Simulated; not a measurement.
# F, a composed functional: a self-consistent calculation at fixed positions

Program: an electronic-structure code (development build), plane waves with its own PAW datasets. The system is an isolated atom, molecule or cluster in a periodic box.

## Input

Lengths are in Å, energies in eV and positions fractional. Keys for the starting density, mixing and convergence are left out.

```yaml
crystal:
  lattice:
    - [10.616281, 0.0, 0.0]
    - [0.0, 11.640522, 0.0]
    - [0.0, 0.0, 9.793345]
  atoms:
    - { symbol: F, position: [0.896827, 0.689732, 0.731729] }
kpoints:
  mp_grid: { grid: [1, 1, 1], shift: [0.0, 0.0, 0.0] }
magnetization:
  spin_polarized: false
scf:
  occupations: { method: cold, width: 0.022 }
  lower_state_search: "off"
hamiltonian:
  pseudopotentials: { kind: paw }
  xc:
    exchange: { pbe: { weight: 1.0, kappa: 0.743, mu: 0.217 } }
    correlation: pbe
basis:
  ecutwfc: 420
```

## Result

- Free energy: -803.1816 eV per cell, -803.1816 eV per atom (its zero depends on the PAW datasets)
- Energy extrapolated to zero smearing: -803.1797 eV per cell
- Valence electrons: 7
- k-points at the start of the run: 1
- Spin: not polarised

Electrons near each atom are the smooth valence density's integral over a sphere (radii in Å: F 0.96). The spheres may overlap, only waves up to 11 Å⁻¹ are summed, and the values aren't ionic charges.

| Atom | Electrons |
|---|---|
| F 1 | 6.24 |

Long-wave Fourier components of the smooth valence density, as its integral over the cell times exp(-iG·r), in electrons:

| h k l | d, Å | Re | Im |
|---|---|---|---|
| 0 1 0 | 11.640 | -2.54 | 6.37 |
| 1 0 0 | 10.616 | 5.44 | 4.12 |
| 0 0 1 | 9.793 | -0.78 | 6.75 |
| 1 1 0 | 7.844 | -5.73 | 3.46 |
| 1 -1 0 | 7.844 | 1.78 | -6.45 |
| 0 1 1 | 7.494 | -5.87 | -3.16 |
| 0 1 -1 | 7.494 | 6.43 | 1.74 |
| 1 0 1 | 7.198 | -4.59 | 4.80 |
| 1 0 -1 | 7.198 | 3.37 | -5.71 |
| 1 1 1 | 6.122 | -2.71 | -5.92 |
| 1 1 -1 | 6.122 | 3.98 | 5.14 |
| 1 -1 1 | 6.122 | 6.03 | 2.44 |
| 1 -1 -1 | 6.122 | -6.43 | -1.00 |
| 0 2 0 | 5.820 | -4.69 | -4.44 |

This state isn't known to be the ground state.
